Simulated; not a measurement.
# Be6P6Na3, a composed functional: a self-consistent calculation at fixed positions

Program: an electronic-structure code (development build), plane waves with its own PAW datasets. The system is an isolated atom, molecule or cluster in a periodic box.

## Input

Lengths are in Å, energies in eV and positions fractional. Keys for the starting density, mixing and convergence are left out.

```yaml
crystal:
  lattice:
    - [17.341822, 0.0, 0.0]
    - [0.0, 17.341822, 0.0]
    - [0.0, 0.0, 17.341822]
  atoms:
    - { symbol: Be, position: [0.532063438, 0.391420936, 0.389244533] }
    - { symbol: Be, position: [0.577998652, 0.582060534, 0.389244533] }
    - { symbol: P, position: [0.5, 0.5, 0.278489066] }
    - { symbol: Be, position: [0.532063438, 0.391420936, 0.610755467] }
    - { symbol: Be, position: [0.577998652, 0.582060534, 0.610755467] }
    - { symbol: P, position: [0.499996239, 0.282841872, 0.5] }
    - { symbol: P, position: [0.5, 0.5, 0.5] }
    - { symbol: Na, position: [0.401451335, 0.391420936, 0.5] }
    - { symbol: P, position: [0.5, 0.5, 0.721510934] }
    - { symbol: Be, position: [0.389932269, 0.526521787, 0.389244533] }
    - { symbol: Be, position: [0.389932269, 0.526521787, 0.610755467] }
    - { symbol: P, position: [0.311929856, 0.608582321, 0.5] }
    - { symbol: Na, position: [0.45523832, 0.639635159, 0.5] }
    - { symbol: P, position: [0.688062622, 0.608582321, 0.5] }
    - { symbol: Na, position: [0.643304703, 0.468947163, 0.5] }
kpoints:
  mp_grid: { grid: [1, 1, 1], shift: [0.0, 0.0, 0.0] }
magnetization:
  spin_polarized: true
scf:
  occupations: { method: fermi_dirac }
hamiltonian:
  pseudopotentials: { kind: paw }
  xc: { exchange: r2scan, correlation: pbe }
basis:
  ecutwfc: 500
```

## Result

- Free energy: -9559.8312 eV per cell, -637.3221 eV per atom (its zero depends on the PAW datasets)
- Energy extrapolated to zero smearing: -9559.7665 eV per cell
- Valence electrons: 69
- k-points at the start of the run: 1
- Spin: collinear
- Total spin moment of the cell: about 2.8 μB

Electrons near each atom are the smooth valence density's integral over a sphere (radii in Å: Be 1.31, P 1.39, Na 1.40). The spheres may overlap, only waves up to 11 Å⁻¹ are summed, and the values aren't ionic charges. The spin moments are the program's own, from other spheres that don't overlap.

| Atom | Electrons | Spin moment, μB |
|---|---|---|
| Be 1 | 1.09 | -0.03 |
| Be 2 | 1.09 | -0.04 |
| P 3 | 3.93 | -0.06 |
| Be 4 | 1.09 | -0.03 |
| Be 5 | 1.09 | -0.04 |
| P 6 | 4.00 | 0.53 |
| P 7 | 4.42 | 0.15 |
| Na 8 | 8.38 | 0.03 |
| P 9 | 3.93 | -0.06 |
| Be 10 | 1.09 | -0.04 |
| Be 11 | 1.09 | -0.04 |
| P 12 | 4.00 | 0.54 |
| Na 13 | 8.38 | 0.03 |
| P 14 | 4.00 | 0.54 |
| Na 15 | 8.38 | 0.03 |

Long-wave Fourier components of the smooth valence density, as its integral over the cell times exp(-iG·r), in electrons:

| h k l | d, Å | Re | Im |
|---|---|---|---|
| 0 0 1 | 17.342 | -56.2 | 0.00 |
| 0 1 0 | 17.342 | -54.5 | 1.10 |
| 1 0 0 | 17.342 | -54.5 | -0.52 |
| 0 1 1 | 12.262 | 42.8 | -1.03 |
| 0 1 -1 | 12.262 | 42.8 | -1.03 |
| 1 0 1 | 12.262 | 42.8 | 0.54 |
| 1 0 -1 | 12.262 | 42.8 | 0.54 |
| 1 1 0 | 12.262 | 42.6 | 0.87 |
| 1 -1 0 | 12.262 | 42.6 | -2.82 |
| 1 1 1 | 10.012 | -31.8 | -0.70 |
| 1 1 -1 | 10.012 | -31.8 | -0.70 |
| 1 -1 1 | 10.012 | -31.8 | 2.73 |
| 1 -1 -1 | 10.012 | -31.8 | 2.73 |
| 0 0 2 | 8.671 | 36.5 | 0.00 |

This state isn't known to be the ground state.
